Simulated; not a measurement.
# Sb4Cu2Pr2, PBE: a self-consistent calculation at fixed positions

Program: an electronic-structure code (development build), plane waves with its own PAW datasets. The cell is strained, with displaced atoms. It was generated, and needn't be a real material.

## Input

Lengths are in Å, energies in eV and positions fractional. Keys for the starting density, mixing and convergence are left out.

```yaml
crystal:
  lattice:
    - [4.373927, 0.001449, 0.001747]
    - [0.001449, 4.312518, -0.027036]
    - [0.004123, -0.063821, 10.276873]
  atoms:
    - { symbol: Sb, position: [0.196242, 0.183724, 0.656463] }
    - { symbol: Sb, position: [0.739779, 0.796665, 0.346793] }
    - { symbol: Cu, position: [0.756723, 0.274661, 0.99979] }
    - { symbol: Cu, position: [0.293932, 0.689072, 0.985202] }
    - { symbol: Pr, position: [0.237816, 0.242045, 0.247582] }
    - { symbol: Pr, position: [0.743183, 0.737013, 0.740232] }
    - { symbol: Sb, position: [0.758749, 0.280949, 0.496794] }
    - { symbol: Sb, position: [0.218386, 0.770889, 0.5155] }
kpoints:
  mp_grid: { grid: [4, 4, 2], shift: [0.0, 0.5, 0.5] }
magnetization:
  spin_polarized: false
scf:
  occupations: { method: fermi_dirac }
  lower_state_search: "off"
hamiltonian:
  pseudopotentials: { kind: paw }
  xc: pbe
basis:
  ecutwfc: 420
```

## Result

- Free energy: -53048.9810 eV per cell, -6631.1226 eV per atom (its zero depends on the PAW datasets)
- Energy extrapolated to zero smearing: -53048.5214 eV per cell
- Valence electrons: 124
- k-points at the start of the run: 16
- Spin: not polarised

Electrons near each atom are the smooth valence density's integral over a sphere (radii in Å: Sb 1.40, Cu 1.40, Pr 1.40). The spheres may overlap, only waves up to 11 Å⁻¹ are summed, and the values aren't ionic charges.

| Atom | Electrons |
|---|---|
| Sb 1 | 13.72 |
| Sb 2 | 13.48 |
| Cu 3 | 18.10 |
| Cu 4 | 18.10 |
| Pr 5 | 10.43 |
| Pr 6 | 10.53 |
| Sb 7 | 13.58 |
| Sb 8 | 13.72 |

Long-wave Fourier components of the smooth valence density, as its integral over the cell times exp(-iG·r), in electrons:

| h k l | d, Å | Re | Im |
|---|---|---|---|
| 0 0 1 | 10.276 | -7.85 | 2.99 |
| 0 0 2 | 5.138 | 30.6 | 0.09 |
| 1 0 0 | 4.374 | 2.40 | 1.49 |
| 0 1 0 | 4.312 | -1.79 | -0.38 |
| 1 0 1 | 4.026 | -3.41 | 1.78 |
| 1 0 -1 | 4.023 | -12.7 | -3.14 |
| 0 1 -1 | 3.994 | -10.7 | -1.81 |
| 0 1 1 | 3.959 | -13.2 | -2.48 |
| 0 0 3 | 3.425 | 31.4 | 6.09 |
| 1 0 2 | 3.332 | -18.5 | -3.27 |
| 1 0 -2 | 3.329 | 13.8 | 5.97 |
| 0 1 -2 | 3.324 | 5.30 | 1.29 |
| 0 1 2 | 3.283 | -27.0 | -3.22 |
| 1 1 0 | 3.072 | 20.0 | -8.56 |

This state isn't known to be the ground state.
